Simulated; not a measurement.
# Sc2Te2, r2SCAN: a self-consistent calculation at fixed positions

Program: an electronic-structure code (development build), plane waves with its own PAW datasets. The cell is strained, with displaced atoms. It was generated, and needn't be a real material.

## Input

Lengths are in Å, energies in eV and positions fractional. Keys for the starting density, mixing and convergence are left out.

```yaml
crystal:
  lattice:
    - [4.047133, 0.069758, 0.013284]
    - [-1.963155, 3.510728, -0.094838]
    - [0.021705, -0.166398, 6.689751]
  atoms:
    - { symbol: Sc, position: [0.079111, 0.077965, 0.011826] }
    - { symbol: Sc, position: [0.009055, 0.038783, 0.522487] }
    - { symbol: Te, position: [0.293928, 0.683201, 0.278021] }
    - { symbol: Te, position: [0.611743, 0.292868, 0.73184] }
kpoints:
  mp_grid: { grid: [5, 5, 3], shift: [0.0, 0.0, 0.0] }
magnetization:
  spin_polarized: false
scf:
  occupations: { method: fermi_dirac }
  lower_state_search: "off"
hamiltonian:
  pseudopotentials: { kind: paw }
  xc: r2scan
basis:
  ecutwfc: 500
```

## Result

- Free energy: -18274.8844 eV per cell, -4568.7211 eV per atom (its zero depends on the PAW datasets)
- Energy extrapolated to zero smearing: -18274.8377 eV per cell
- Valence electrons: 54
- k-points at the start of the run: 38
- Spin: not polarised

Electrons near each atom are the smooth valence density's integral over a sphere (radii in Å: Sc 1.40, Te 1.40). The spheres may overlap, only waves up to 11 Å⁻¹ are summed, and the values aren't ionic charges.

| Atom | Electrons |
|---|---|
| Sc 1 | 9.59 |
| Sc 2 | 9.83 |
| Te 3 | 14.39 |
| Te 4 | 14.45 |

Long-wave Fourier components of the smooth valence density, as the integral over the cell of the density times exp(-iG·r), in electrons:

| h k l | d, Å | Re | Im |
|---|---|---|---|
| 0 0 1 | 6.683 | -4.05 | 0.77 |
| 1 0 0 | 3.566 | 2.42 | -7.36 |
| 0 1 0 | 3.541 | 6.14 | -5.75 |
| 1 -1 0 | 3.462 | 1.50 | -1.58 |
| 0 0 2 | 3.342 | -6.47 | -1.72 |
| 0 1 -1 | 3.195 | -18.1 | -3.91 |
| 1 0 -1 | 3.170 | 16.4 | 2.49 |
| 1 0 1 | 3.123 | -15.1 | -6.12 |
| 1 -1 1 | 3.113 | 16.6 | 2.40 |
| 0 1 1 | 3.066 | 18.3 | -0.16 |
| 1 -1 -1 | 3.035 | -12.6 | -4.97 |
| 0 1 -2 | 2.493 | 19.5 | -0.32 |
| 1 0 -2 | 2.461 | 14.0 | 0.92 |
| 1 -1 2 | 2.442 | 15.6 | -0.43 |

This state isn't known to be the ground state.
